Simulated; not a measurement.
# K2Cu2O4, PBE +U: a self-consistent calculation at fixed positions

Program: an electronic-structure code (development build), plane waves with its own PAW datasets. The cell matches entry 1527505 of the Crystallography Open Database, at 0.988 times its volume per atom.

## Input

Lengths are in Å, energies in eV and positions fractional. Keys for the starting density, mixing and convergence are left out.

```yaml
crystal:
  lattice:
    - [2.17590356, 5.85054162, 0.0]
    - [2.17590356, -5.85054162, 0.0]
    - [0.0, 0.0, -5.39743584]
  atoms:
    - { symbol: K, position: [0.3, 0.7, 0.75] }
    - { symbol: K, position: [0.7, 0.3, 0.25] }
    - { symbol: Cu, position: [0.0, 0.0, 0.75] }
    - { symbol: Cu, position: [0.0, 0.0, 0.25] }
    - { symbol: O, position: [0.106, 0.894, 0.0] }
    - { symbol: O, position: [0.894, 0.106, 0.5] }
    - { symbol: O, position: [0.894, 0.106, 0.0] }
    - { symbol: O, position: [0.106, 0.894, 0.5] }
kpoints:
  mp_grid: { grid: [5, 5, 4], shift: [0.5, 0.5, 0.0] }
magnetization:
  spin_polarized: true
scf:
  occupations: { method: fermi_dirac }
hamiltonian:
  pseudopotentials: { kind: paw }
  xc: pbe
  hubbard:
    projectors: all-electron-ortho-atomic
    sites: [{ species: Cu, l: d, u_eff: 5.52 }]
basis:
  ecutwfc: 420
```

## Result

- Free energy: -18590.9339 eV per cell, -2323.8667 eV per atom (its zero depends on the PAW datasets)
- Energy extrapolated to zero smearing: -18590.9330 eV per cell
- Valence electrons: 80
- k-points at the start of the run: 27
- Spin: collinear, with every site's spin moment under 0.01 μB

Electrons near each atom are the smooth valence density's integral over a sphere (radii in Å: K 1.40, Cu 1.40, O 0.95). The spheres may overlap, only waves up to 11 Å⁻¹ are summed, and the values aren't ionic charges.

| Atom | Electrons |
|---|---|
| K 1 | 7.89 |
| K 2 | 7.89 |
| Cu 3 | 19.87 |
| Cu 4 | 19.87 |
| O 5 | 5.62 |
| O 6 | 5.62 |
| O 7 | 5.62 |
| O 8 | 5.62 |

Long-wave Fourier components of the smooth valence density, as its integral over the cell times exp(-iG·r), in electrons:

| h k l | d, Å | Re | Im |
|---|---|---|---|
| 1 -1 0 | 5.851 | 28.1 | 0.00 |
| 0 1 0 | 4.079 | 44.6 | 0.00 |
| 1 0 0 | 4.079 | 44.6 | 0.00 |
| 1 -1 1 | 3.967 | -7.34 | 0.00 |
| 1 -1 -1 | 3.967 | 7.34 | 0.00 |
| 0 1 1 | 3.254 | -10.4 | 0.00 |
| 0 1 -1 | 3.254 | 10.4 | 0.00 |
| 1 0 1 | 3.254 | 10.4 | 0.00 |
| 1 0 -1 | 3.254 | -10.4 | 0.00 |
| 2 -2 0 | 2.925 | 15.6 | 0.00 |
| 1 -2 0 | 2.905 | 29.0 | 0.00 |
| 2 -1 0 | 2.905 | 29.0 | 0.00 |
| 0 0 2 | 2.699 | -19.8 | 0.00 |
| 2 -2 1 | 2.572 | 8.26 | 0.00 |

This state isn't known to be the ground state.
